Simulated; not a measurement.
# V2Cl2O2, a composed functional: a self-consistent calculation at fixed positions

Program: an electronic-structure code (development build), plane waves with its own PAW datasets. The cell matches entry 2106692 of the Crystallography Open Database, at 0.985 times its volume per atom.

## Input

Lengths are in Å, energies in eV and positions fractional. Keys for the starting density, mixing and convergence are left out.

```yaml
crystal:
  lattice:
    - [3.760872, 0.0, 0.0]
    - [0.0, 3.283301, 0.0]
    - [0.0, 0.0, 7.869972]
  atoms:
    - { symbol: V, position: [0.0, 0.5, 0.1148], spin: 2.0 }
    - { symbol: V, position: [0.5, 0.0, 0.8852], spin: 2.0 }
    - { symbol: Cl, position: [0.0, 0.0, 0.3279] }
    - { symbol: Cl, position: [0.5, 0.5, 0.6721] }
    - { symbol: O, position: [0.0, 0.0, 0.9542] }
    - { symbol: O, position: [0.5, 0.5, 0.0458] }
kpoints:
  mp_grid: { grid: [5, 6, 3], shift: [0, 0, 0] }
magnetization:
  spin_polarized: true
scf:
  occupations: { method: fermi_dirac }
hamiltonian:
  pseudopotentials: { kind: paw }
  xc: { preset: r2scan0, exx: 0.282 }
basis:
  ecutwfc: 500
```

## Result

- Free energy: -9142.8104 eV per cell, -1523.8017 eV per atom (its zero depends on the PAW datasets)
- Energy extrapolated to zero smearing: -9142.8104 eV per cell
- Valence electrons: 52
- k-points at the start of the run: 24
- Spin: collinear
- Total spin moment of the cell: about 4.0 μB

Electrons near each atom are the smooth valence density's integral over a sphere (radii in Å: V 1.40, Cl 1.28, O 0.95). The spheres may overlap, only waves up to 11 Å⁻¹ are summed, and the values aren't ionic charges. The spin moments are the program's own, from other spheres that don't overlap.

| Atom | Electrons | Spin moment, μB |
|---|---|---|
| V 1 | 12.57 | 1.55 |
| V 2 | 12.57 | 1.55 |
| Cl 3 | 6.33 | 0.01 |
| Cl 4 | 6.33 | 0.01 |
| O 5 | 5.87 | 0.03 |
| O 6 | 5.87 | 0.03 |

Long-wave Fourier components of the smooth valence density, as its integral over the cell times exp(-iG·r), in electrons:

| h k l | d, Å | Re | Im |
|---|---|---|---|
| 0 0 1 | 7.870 | 23.0 | 0.00 |
| 0 0 2 | 3.935 | 5.83 | 0.00 |
| 1 0 1 | 3.393 | 0.00 | -16.2 |
| 1 0 -1 | 3.393 | 0.00 | 16.2 |
| 0 1 1 | 3.030 | 0.00 | 7.03 |
| 0 1 -1 | 3.030 | 0.00 | -7.03 |
| 1 0 2 | 2.719 | 0.00 | -5.71 |
| 1 0 -2 | 2.719 | 0.00 | 5.71 |
| 0 0 3 | 2.623 | 2.66 | 0.00 |
| 0 1 2 | 2.521 | 0.00 | 22.8 |
| 0 1 -2 | 2.521 | 0.00 | -22.8 |
| 1 1 0 | 2.473 | -1.27 | 0.00 |
| 1 -1 0 | 2.473 | -1.27 | 0.00 |
| 1 1 1 | 2.360 | -5.05 | 0.00 |

This state isn't known to be the ground state. A hybrid can settle in a wrong state on a partly filled d or f shell, so these values are doubtful.
